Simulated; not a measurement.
# Cu2Co4Se8, a composed functional: a self-consistent calculation at fixed positions

Program: an electronic-structure code (development build), plane waves with its own PAW datasets. The cell is a known structure type with other elements put in, at an estimated volume. It was generated, and needn't be a real material.

## Input

Lengths are in Å, energies in eV and positions fractional. Keys for the starting density, mixing and convergence are left out.

```yaml
crystal:
  lattice:
    - [0.0, 4.917745, 4.917745]
    - [4.917745, 0.0, 4.917745]
    - [4.917745, 4.917745, 0.0]
  atoms:
    - { symbol: Cu, position: [0.125, 0.125, 0.125] }
    - { symbol: Cu, position: [0.875, 0.875, 0.875] }
    - { symbol: Co, position: [0.5, 0.5, 0.5] }
    - { symbol: Co, position: [0.0, 0.5, 0.5] }
    - { symbol: Co, position: [0.5, 0.5, 0.0] }
    - { symbol: Co, position: [0.5, 0.0, 0.5] }
    - { symbol: Se, position: [0.258, 0.258, 0.258] }
    - { symbol: Se, position: [0.274, 0.742, 0.742] }
    - { symbol: Se, position: [0.258, 0.258, 0.726] }
    - { symbol: Se, position: [0.742, 0.274, 0.742] }
    - { symbol: Se, position: [0.726, 0.258, 0.258] }
    - { symbol: Se, position: [0.742, 0.742, 0.742] }
    - { symbol: Se, position: [0.258, 0.726, 0.258] }
    - { symbol: Se, position: [0.742, 0.742, 0.274] }
kpoints:
  mp_grid: { grid: [3, 3, 3], shift: [0.0, 0.0, 0.0] }
magnetization:
  spin_polarized: false
scf:
  occupations: { method: fermi_dirac }
  lower_state_search: "off"
hamiltonian:
  pseudopotentials: { kind: paw }
  xc: { exchange: { rpw86: 0.6, rpbe: 0.4 }, correlation: pbe }
basis:
  ecutwfc: 420
```

## Result

- Free energy: -77799.7621 eV per cell, -5557.1259 eV per atom (its zero depends on the PAW datasets)
- Energy extrapolated to zero smearing: -77799.6510 eV per cell
- Valence electrons: 234
- k-points at the start of the run: 4
- Spin: not polarised

Electrons near each atom are the smooth valence density's integral over a sphere (radii in Å: Cu 1.40, Co 1.39, Se 1.40). The spheres may overlap, only waves up to 11 Å⁻¹ are summed, and the values aren't ionic charges.

| Atom | Electrons |
|---|---|
| Cu 1 | 19.05 |
| Cu 2 | 19.05 |
| Co 3 | 17.02 |
| Co 4 | 17.02 |
| Co 5 | 17.02 |
| Co 6 | 17.02 |
| Se 7 | 15.22 |
| Se 8 | 15.22 |
| Se 9 | 15.22 |
| Se 10 | 15.22 |
| Se 11 | 15.22 |
| Se 12 | 15.22 |
| Se 13 | 15.22 |
| Se 14 | 15.22 |

Long-wave Fourier components of the smooth valence density, as its integral over the cell times exp(-iG·r), in electrons:

| h k l | d, Å | Re | Im |
|---|---|---|---|
| 0 0 1 | 5.678 | -14.8 | 0.00 |
| 0 1 0 | 5.678 | -14.8 | 0.00 |
| 1 0 0 | 5.678 | -14.8 | 0.00 |
| 1 1 1 | 5.678 | 14.8 | 0.00 |
| 0 1 -1 | 3.477 | 31.8 | 0.00 |
| 1 0 -1 | 3.477 | 31.8 | 0.00 |
| 1 1 2 | 3.477 | -31.8 | 0.00 |
| 1 2 1 | 3.477 | -31.8 | 0.00 |
| 1 -1 0 | 3.477 | 31.8 | 0.00 |
| 2 1 1 | 3.477 | -31.8 | 0.00 |
| 0 1 2 | 2.966 | -43.4 | 0.00 |
| 0 2 1 | 2.966 | -43.4 | 0.00 |
| 1 0 2 | 2.966 | -43.4 | 0.00 |
| 1 1 -1 | 2.966 | 43.4 | 0.00 |

This state isn't known to be the ground state.
